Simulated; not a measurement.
# Lu4Au6Sn4, PBE: a self-consistent calculation at fixed positions

Program: an electronic-structure code (development build), plane waves with its own PAW datasets. The cell is disordered. It was generated, and needn't be a real material.

## Input

Lengths are in Å, energies in eV and positions fractional. Keys for the starting density, mixing and convergence are left out.

```yaml
crystal:
  lattice:
    - [7.494563, -0.087286, 0.318374]
    - [0.192145, 6.926986, 0.444848]
    - [0.245076, 0.184159, 6.40288]
  atoms:
    - { symbol: Lu, position: [0.811239, 0.774627, 0.796707] }
    - { symbol: Lu, position: [0.818149, 0.938674, 0.2675] }
    - { symbol: Lu, position: [0.429314, 0.68893, 0.079992] }
    - { symbol: Lu, position: [0.71506, 0.32358, 0.962373] }
    - { symbol: Au, position: [0.327617, 0.197513, 0.843115] }
    - { symbol: Au, position: [0.964466, 0.406449, 0.574808] }
    - { symbol: Au, position: [0.440866, 0.084086, 0.23049] }
    - { symbol: Au, position: [0.658996, 0.568953, 0.4506] }
    - { symbol: Au, position: [0.108487, 0.22792, 0.236882] }
    - { symbol: Au, position: [0.114268, 0.017278, 0.607487] }
    - { symbol: Sn, position: [0.440415, 0.847295, 0.595456] }
    - { symbol: Sn, position: [0.319792, 0.441242, 0.482111] }
    - { symbol: Sn, position: [0.036617, 0.601145, 0.139921] }
    - { symbol: Sn, position: [0.611961, 0.191238, 0.556128] }
kpoints:
  mp_grid: { grid: [3, 3, 3], shift: [0.5, 0.5, 0.0] }
magnetization:
  spin_polarized: false
scf:
  occupations: { method: fermi_dirac }
  lower_state_search: "off"
hamiltonian:
  pseudopotentials: { kind: paw }
  xc: pbe
basis:
  ecutwfc: 420
```

## Result

- Free energy: -161923.3869 eV per cell, -11565.9562 eV per atom (its zero depends on the PAW datasets)
- Energy extrapolated to zero smearing: -161923.2590 eV per cell
- Valence electrons: 270
- k-points at the start of the run: 14
- Spin: not polarised

Electrons near each atom are the smooth valence density's integral over a sphere (radii in Å: Lu 1.40, Au 1.40, Sn 1.40). The spheres may overlap, only waves up to 11 Å⁻¹ are summed, and the values aren't ionic charges.

| Atom | Electrons |
|---|---|
| Lu 1 | 22.85 |
| Lu 2 | 22.90 |
| Lu 3 | 22.82 |
| Lu 4 | 22.81 |
| Au 5 | 17.91 |
| Au 6 | 17.93 |
| Au 7 | 18.03 |
| Au 8 | 18.07 |
| Au 9 | 17.99 |
| Au 10 | 17.89 |
| Sn 11 | 12.45 |
| Sn 12 | 12.42 |
| Sn 13 | 12.35 |
| Sn 14 | 12.56 |

Long-wave Fourier components of the smooth valence density, as its integral over the cell times exp(-iG·r), in electrons:

| h k l | d, Å | Re | Im |
|---|---|---|---|
| 1 0 0 | 7.477 | -12.1 | 18.7 |
| 0 1 0 | 6.913 | 6.04 | -12.8 |
| 0 0 1 | 6.362 | -11.6 | -12.5 |
| 1 1 0 | 5.105 | -24.1 | -15.4 |
| 1 -1 0 | 5.048 | 21.1 | -3.28 |
| 1 0 1 | 5.046 | -18.7 | 7.49 |
| 0 1 1 | 4.913 | -3.15 | 1.71 |
| 1 0 -1 | 4.667 | -4.39 | 0.24 |
| 0 1 -1 | 4.479 | -4.98 | 11.4 |
| 1 1 1 | 4.243 | 18.6 | 6.26 |
| 1 -1 -1 | 3.982 | -47.4 | -8.10 |
| 1 -1 1 | 3.927 | 20.7 | -0.48 |
| 1 1 -1 | 3.764 | 0.63 | 13.8 |
| 2 0 0 | 3.739 | -6.59 | 21.4 |

This state isn't known to be the ground state.
